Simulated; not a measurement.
# Sb6Pr3Ni6, r2SCAN: a self-consistent calculation at fixed positions

Program: an electronic-structure code (development build), plane waves with its own PAW datasets. The cell is a slab in vacuum. It was generated, and needn't be a real material.

## Input

Lengths are in Å, energies in eV and positions fractional. Keys for the starting density, mixing and convergence are left out.

```yaml
crystal:
  lattice:
    - [4.466192, 0.0, 0.0]
    - [-0.018541, -4.493616, 0.0]
    - [0.0, 0.0, 30.90014932]
  atoms:
    - { symbol: Sb, position: [0.796789, 0.833021, 0.39651967] }
    - { symbol: Sb, position: [0.277228, 0.331455, 0.56042397] }
    - { symbol: Sb, position: [0.775938, 0.830891, 0.72492042] }
    - { symbol: Sb, position: [0.813391, 0.811008, 0.31925295] }
    - { symbol: Sb, position: [0.282774, 0.327969, 0.47959449] }
    - { symbol: Sb, position: [0.785905, 0.815828, 0.64069759] }
    - { symbol: Pr, position: [0.301066, 0.332921, 0.35637189] }
    - { symbol: Pr, position: [0.789012, 0.811444, 0.51840822] }
    - { symbol: Pr, position: [0.276813, 0.3314, 0.68404663] }
    - { symbol: Ni, position: [0.318244, 0.806844, 0.27507958] }
    - { symbol: Ni, position: [0.79398, 0.329239, 0.43967435] }
    - { symbol: Ni, position: [0.282537, 0.82151, 0.599516] }
    - { symbol: Ni, position: [0.808967, 0.325161, 0.27657622] }
    - { symbol: Ni, position: [0.285047, 0.819686, 0.439632] }
    - { symbol: Ni, position: [0.780672, 0.315975, 0.60291692] }
kpoints:
  mp_grid: { grid: [4, 4, 1], shift: [0.5, 0.0, 0.0] }
magnetization:
  spin_polarized: false
scf:
  occupations: { method: fermi_dirac }
  lower_state_search: standard
hamiltonian:
  pseudopotentials: { kind: paw }
  xc: r2scan
efield:
  axis: 3
  dipole_correction: true
  amplitude: 0.279
basis:
  ecutwfc: 500
```

## Result

- Free energy: -94911.5745 eV per cell, -6327.4383 eV per atom (its zero depends on the PAW datasets)
- Valence electrons: 237
- Spin: not polarised

Electrons near each atom are the smooth valence density's integral over a sphere (radii in Å: Sb 1.40, Pr 1.40, Ni 1.38). The spheres may overlap, only waves up to 11 Å⁻¹ are summed, and the values aren't ionic charges.

| Atom | Electrons |
|---|---|
| Sb 1 | 13.51 |
| Sb 2 | 13.46 |
| Sb 3 | 13.19 |
| Sb 4 | 13.50 |
| Sb 5 | 13.48 |
| Sb 6 | 13.40 |
| Pr 7 | 10.33 |
| Pr 8 | 10.35 |
| Pr 9 | 10.30 |
| Ni 10 | 17.26 |
| Ni 11 | 17.70 |
| Ni 12 | 17.72 |
| Ni 13 | 17.28 |
| Ni 14 | 17.70 |
| Ni 15 | 17.72 |

Long-wave Fourier components of the smooth valence density, as the integral over the cell of the density times exp(-iG·r), in electrons:

| h k l | d, Å | Re | Im |
|---|---|---|---|
| 0 0 1 | 30.900 | -153 | -16.9 |
| 0 0 2 | 15.450 | 5.87 | 1.92 |
| 0 0 3 | 10.300 | 43.0 | 19.6 |
| 0 0 4 | 7.725 | -3.07 | -4.74 |
| 0 0 5 | 6.180 | -5.22 | -35.3 |
| 0 0 6 | 5.150 | -41.8 | 50.4 |
| 0 1 0 | 4.494 | 1.99 | 15.2 |
| 1 0 0 | 4.466 | 5.73 | 13.6 |
| 0 1 1 | 4.447 | 3.45 | 0.46 |
| 0 1 -1 | 4.447 | 0.89 | -4.41 |
| 1 0 1 | 4.420 | -3.31 | -1.18 |
| 1 0 -1 | 4.420 | -2.00 | 1.02 |
| 0 0 7 | 4.414 | 57.0 | -27.9 |
| 0 1 2 | 4.315 | -14.2 | -16.8 |

This state isn't known to be the ground state. Spin polarisation was switched off, and a magnetic state may lie much lower.
